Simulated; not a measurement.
# NdO2, r2SCAN: a self-consistent calculation at fixed positions

Program: an electronic-structure code (development build), plane waves with its own PAW datasets. The cell is a known structure type with other elements put in, at an estimated volume. It was generated, and needn't be a real material.

## Input

Lengths are in Å, energies in eV and positions fractional. Keys for the starting density, mixing and convergence are left out.

```yaml
crystal:
  lattice:
    - [0.0, 2.688479, 2.688479]
    - [2.688479, 0.0, 2.688479]
    - [2.688479, 2.688479, 0.0]
  atoms:
    - { symbol: Nd, position: [0.0, 0.0, 0.0] }
    - { symbol: O, position: [0.25, 0.25, 0.25] }
    - { symbol: O, position: [0.75, 0.75, 0.75] }
kpoints:
  mp_grid: { grid: [6, 6, 6], shift: [0.0, 0.0, 0.0] }
magnetization:
  spin_polarized: false
scf:
  occupations: { method: fermi_dirac }
  lower_state_search: "off"
hamiltonian:
  pseudopotentials: { kind: paw }
  xc: r2scan
basis:
  ecutwfc: 500
```

## Result

- Free energy: -8484.6134 eV per cell, -2828.2045 eV per atom (its zero depends on the PAW datasets)
- Energy extrapolated to zero smearing: -8484.4485 eV per cell
- Valence electrons: 26
- k-points at the start of the run: 16
- Spin: not polarised

Electrons near each atom are the smooth valence density's integral over a sphere (radii in Å: Nd 1.40, O 0.95). The spheres may overlap, only waves up to 11 Å⁻¹ are summed, and the values aren't ionic charges.

| Atom | Electrons |
|---|---|
| Nd 1 | 11.61 |
| O 2 | 5.70 |
| O 3 | 5.70 |

Long-wave Fourier components of the smooth valence density, as its integral over the cell times exp(-iG·r), in electrons:

| h k l | d, Å | Re | Im |
|---|---|---|---|
| 0 0 1 | 3.104 | 6.76 | 0.00 |
| 0 1 0 | 3.104 | 6.76 | 0.00 |
| 1 0 0 | 3.104 | 6.76 | 0.00 |
| 1 1 1 | 3.104 | 6.76 | 0.00 |
| 0 1 1 | 2.688 | -2.85 | 0.00 |
| 1 0 1 | 2.688 | -2.85 | 0.00 |
| 1 1 0 | 2.688 | -2.85 | 0.00 |
| 0 1 -1 | 1.901 | 8.26 | 0.00 |
| 1 0 -1 | 1.901 | 8.26 | 0.00 |
| 1 1 2 | 1.901 | 8.26 | 0.00 |
| 1 -1 0 | 1.901 | 8.26 | 0.00 |
| 1 2 1 | 1.901 | 8.26 | 0.00 |
| 2 1 1 | 1.901 | 8.26 | 0.00 |
| 0 1 2 | 1.621 | 1.42 | 0.00 |

A later search on this cell and these settings reached a state 49 meV per atom lower, so the state above isn't the ground state.
